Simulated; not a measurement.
# Ni2Mg2Fe2O2, PBE: a self-consistent calculation at fixed positions

Program: an electronic-structure code (development build), plane waves with its own PAW datasets. The cell is a known structure type with other elements put in, then strained and with its atoms displaced. It was generated, and needn't be a real material.

## Input

Lengths are in Å, energies in eV and positions fractional. Keys for the starting density, mixing and convergence are left out.

```yaml
crystal:
  lattice:
    - [3.641677, -0.00041, 0.003259]
    - [-0.00041, 3.625906, -0.005666]
    - [0.007371, -0.012817, 8.238929]
  atoms:
    - { symbol: Ni, position: [0.749582, 0.280699, 0.490293] }
    - { symbol: Ni, position: [0.246566, 0.733178, 0.493876] }
    - { symbol: Mg, position: [0.242436, 0.254572, 0.342801] }
    - { symbol: Mg, position: [0.749692, 0.740825, 0.656832] }
    - { symbol: Fe, position: [0.240888, 0.789143, 0.993769] }
    - { symbol: Fe, position: [0.780195, 0.218023, 0.00196] }
    - { symbol: O, position: [0.224053, 0.254046, 0.919504] }
    - { symbol: O, position: [0.767277, 0.78325, 0.077204] }
kpoints:
  mp_grid: { grid: [5, 5, 3], shift: [0.5, 0.5, 0.5] }
magnetization:
  spin_polarized: false
scf:
  occupations: { method: fermi_dirac }
  lower_state_search: "off"
hamiltonian:
  pseudopotentials: { kind: paw }
  xc: pbe
basis:
  ecutwfc: 420
```

## Result

- Free energy: -25615.7920 eV per cell, -3201.9740 eV per atom (its zero depends on the PAW datasets)
- Energy extrapolated to zero smearing: -25615.6686 eV per cell
- Valence electrons: 100
- k-points at the start of the run: 38
- Spin: not polarised

Electrons near each atom are the smooth valence density's integral over a sphere (radii in Å: Ni 1.38, Mg 1.40, Fe 1.40, O 0.95). The spheres may overlap, only waves up to 11 Å⁻¹ are summed, and the values aren't ionic charges.

| Atom | Electrons |
|---|---|
| Ni 1 | 17.96 |
| Ni 2 | 17.96 |
| Mg 3 | 9.71 |
| Mg 4 | 9.50 |
| Fe 5 | 16.68 |
| Fe 6 | 17.06 |
| O 7 | 5.75 |
| O 8 | 5.76 |

Long-wave Fourier components of the smooth valence density, as its integral over the cell times exp(-iG·r), in electrons:

| h k l | d, Å | Re | Im |
|---|---|---|---|
| 0 0 1 | 8.239 | -4.52 | -1.23 |
| 0 0 2 | 4.119 | 56.2 | 3.88 |
| 1 0 0 | 3.642 | 5.07 | -0.18 |
| 0 1 0 | 3.626 | 1.42 | -0.05 |
| 1 0 1 | 3.333 | -3.23 | -0.32 |
| 1 0 -1 | 3.329 | 10.5 | 0.07 |
| 0 1 -1 | 3.322 | 19.5 | -0.01 |
| 0 1 1 | 3.315 | 2.06 | -0.73 |
| 0 0 3 | 2.746 | 9.67 | -2.94 |
| 1 0 2 | 2.731 | 23.3 | 0.48 |
| 1 0 -2 | 2.726 | -16.4 | -0.53 |
| 0 1 -2 | 2.726 | -17.2 | 1.06 |
| 0 1 2 | 2.718 | 20.4 | -0.63 |
| 1 -1 0 | 2.570 | -23.4 | 0.78 |

This state isn't known to be the ground state.
